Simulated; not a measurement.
# V2Rh6, a composed functional: a self-consistent calculation at fixed positions

Program: an electronic-structure code (development build), plane waves with its own PAW datasets. The cell is a known structure type with other elements put in, at an estimated volume. It was generated, and needn't be a real material.

## Input

Lengths are in Å, energies in eV and positions fractional. Keys for the starting density, mixing and convergence are left out.

```yaml
crystal:
  lattice:
    - [2.694225, 4.66653, 0.0]
    - [-2.694225, 4.66653, 0.0]
    - [0.0, 0.0, 4.296144]
  atoms:
    - { symbol: V, position: [0.3333, 0.3334, 0.25] }
    - { symbol: V, position: [0.6666, 0.6667, 0.75] }
    - { symbol: Rh, position: [0.833, 0.833, 0.25] }
    - { symbol: Rh, position: [0.167, 0.666, 0.75] }
    - { symbol: Rh, position: [0.334, 0.833, 0.25] }
    - { symbol: Rh, position: [0.167, 0.167, 0.75] }
    - { symbol: Rh, position: [0.833, 0.334, 0.25] }
    - { symbol: Rh, position: [0.666, 0.167, 0.75] }
kpoints:
  mp_grid: { grid: [4, 4, 4], shift: [0.0, 0.0, 0.5] }
magnetization:
  spin_polarized: false
scf:
  occupations: { method: fermi_dirac }
  lower_state_search: "off"
hamiltonian:
  pseudopotentials: { kind: paw }
  xc: { exchange: slater, correlation: lda }
basis:
  ecutwfc: 420
```

## Result

- Free energy: -43396.0024 eV per cell, -5424.5003 eV per atom (its zero depends on the PAW datasets)
- Energy extrapolated to zero smearing: -43395.8987 eV per cell
- Valence electrons: 128
- k-points at the start of the run: 14
- Spin: not polarised

Electrons near each atom are the smooth valence density's integral over a sphere (radii in Å: V 1.40, Rh 1.40). The spheres may overlap, only waves up to 11 Å⁻¹ are summed, and the values aren't ionic charges.

| Atom | Electrons |
|---|---|
| V 1 | 12.44 |
| V 2 | 12.44 |
| Rh 3 | 16.52 |
| Rh 4 | 16.52 |
| Rh 5 | 16.52 |
| Rh 6 | 16.52 |
| Rh 7 | 16.52 |
| Rh 8 | 16.52 |

Long-wave Fourier components of the smooth valence density, as the integral over the cell of the density times exp(-iG·r), in electrons:

| h k l | d, Å | Re | Im |
|---|---|---|---|
| 0 1 0 | 4.667 | 3.06 | 0.00 |
| 1 0 0 | 4.667 | 3.06 | 0.00 |
| 1 1 0 | 4.667 | 3.07 | 0.00 |
| 0 1 1 | 3.161 | 4.46 | 0.00 |
| 0 1 -1 | 3.161 | -4.46 | 0.00 |
| 1 0 1 | 3.161 | 4.46 | 0.00 |
| 1 0 -1 | 3.161 | -4.46 | 0.00 |
| 1 1 1 | 3.161 | -4.46 | 0.00 |
| 1 1 -1 | 3.161 | 4.46 | 0.00 |
| 1 -1 0 | 2.694 | -4.03 | 0.01 |
| 1 2 0 | 2.694 | -4.03 | 0.00 |
| 2 1 0 | 2.694 | -4.03 | 0.00 |
| 0 2 0 | 2.333 | -31.3 | 0.00 |
| 2 0 0 | 2.333 | -31.3 | 0.00 |

This state isn't known to be the ground state.
